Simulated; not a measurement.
# Ir2LiO6Cd3, a composed functional +U: a self-consistent calculation at fixed positions

Program: an electronic-structure code (development build), plane waves with its own PAW datasets. The cell is a known structure type with other elements put in, at an estimated volume. It was generated, and needn't be a real material.

## Input

Lengths are in Å, energies in eV and positions fractional. Keys for the starting density, mixing and convergence are left out.

```yaml
crystal:
  lattice:
    - [2.73543739, 4.7344322, 0.0]
    - [2.73543739, -4.7344322, 0.0]
    - [1.86225138, 0.0, -6.4667498]
  atoms:
    - { symbol: Ir, position: [0.3339, 0.6661, 0.0], spin: 1.0 }
    - { symbol: Ir, position: [0.6661, 0.3339, 0.0], spin: 1.0 }
    - { symbol: Li, position: [0.0, 0.0, 0.0] }
    - { symbol: O, position: [0.405, 0.405, 0.81] }
    - { symbol: O, position: [0.595, 0.595, 0.19] }
    - { symbol: O, position: [0.727, 0.063, 0.834] }
    - { symbol: O, position: [0.937, 0.273, 0.166] }
    - { symbol: O, position: [0.273, 0.937, 0.166] }
    - { symbol: O, position: [0.063, 0.727, 0.834] }
    - { symbol: Cd, position: [0.832, 0.168, 0.5] }
    - { symbol: Cd, position: [0.168, 0.832, 0.5] }
    - { symbol: Cd, position: [0.5, 0.5, 0.5] }
kpoints:
  mp_grid: { grid: [4, 4, 3], shift: [0.5, 0.5, 0.0] }
magnetization:
  spin_polarized: true
scf:
  occupations: { method: fermi_dirac }
  lower_state_search: "off"
hamiltonian:
  pseudopotentials: { kind: paw }
  xc:
    exchange: { pbe: { weight: 1.0, kappa: 0.647, mu: 0.2296 } }
    correlation: { pbe: 1.0 }
  hubbard:
    projectors: all-electron-ortho-atomic
    sites: [{ species: Ir, l: d, u: 4.18, j: 0.97 }]
basis:
  ecutwfc: 420
```

## Result

- Free energy: -52260.8297 eV per cell, -4355.0691 eV per atom (its zero depends on the PAW datasets)
- Energy extrapolated to zero smearing: -52260.7474 eV per cell
- Valence electrons: 133
- k-points at the start of the run: 16
- Spin: collinear, with every site's spin moment under 0.01 μB

Electrons near each atom are the smooth valence density's integral over a sphere (radii in Å: Ir 1.40, Li 1.40, O 0.95, Cd 1.40). The spheres may overlap, only waves up to 11 Å⁻¹ are summed, and the values aren't ionic charges.

| Atom | Electrons |
|---|---|
| Ir 1 | 15.89 |
| Ir 2 | 15.89 |
| Li 3 | 3.16 |
| O 4 | 5.60 |
| O 5 | 5.60 |
| O 6 | 5.59 |
| O 7 | 5.59 |
| O 8 | 5.59 |
| O 9 | 5.59 |
| Cd 10 | 18.75 |
| Cd 11 | 18.75 |
| Cd 12 | 18.97 |

Long-wave Fourier components of the smooth valence density, as its integral over the cell times exp(-iG·r), in electrons:

| h k l | d, Å | Re | Im |
|---|---|---|---|
| 0 0 1 | 6.467 | -6.02 | 0.00 |
| 1 -1 0 | 4.734 | -11.6 | 0.00 |
| 0 1 0 | 4.596 | -11.6 | 0.00 |
| 1 0 0 | 4.596 | -11.6 | 0.00 |
| 1 0 1 | 4.265 | -9.35 | 0.00 |
| 0 1 1 | 4.265 | -9.35 | 0.00 |
| 1 -1 1 | 3.820 | -10.6 | 0.00 |
| 1 -1 -1 | 3.820 | -10.6 | 0.00 |
| 1 0 -1 | 3.380 | -7.92 | 0.00 |
| 0 1 -1 | 3.380 | -7.92 | 0.00 |
| 0 0 2 | 3.233 | 49.0 | 0.00 |
| 1 0 2 | 3.009 | -7.50 | 0.00 |
| 0 1 2 | 3.009 | -7.50 | 0.00 |
| 1 1 1 | 2.711 | -35.6 | 0.00 |

This state isn't known to be the ground state.
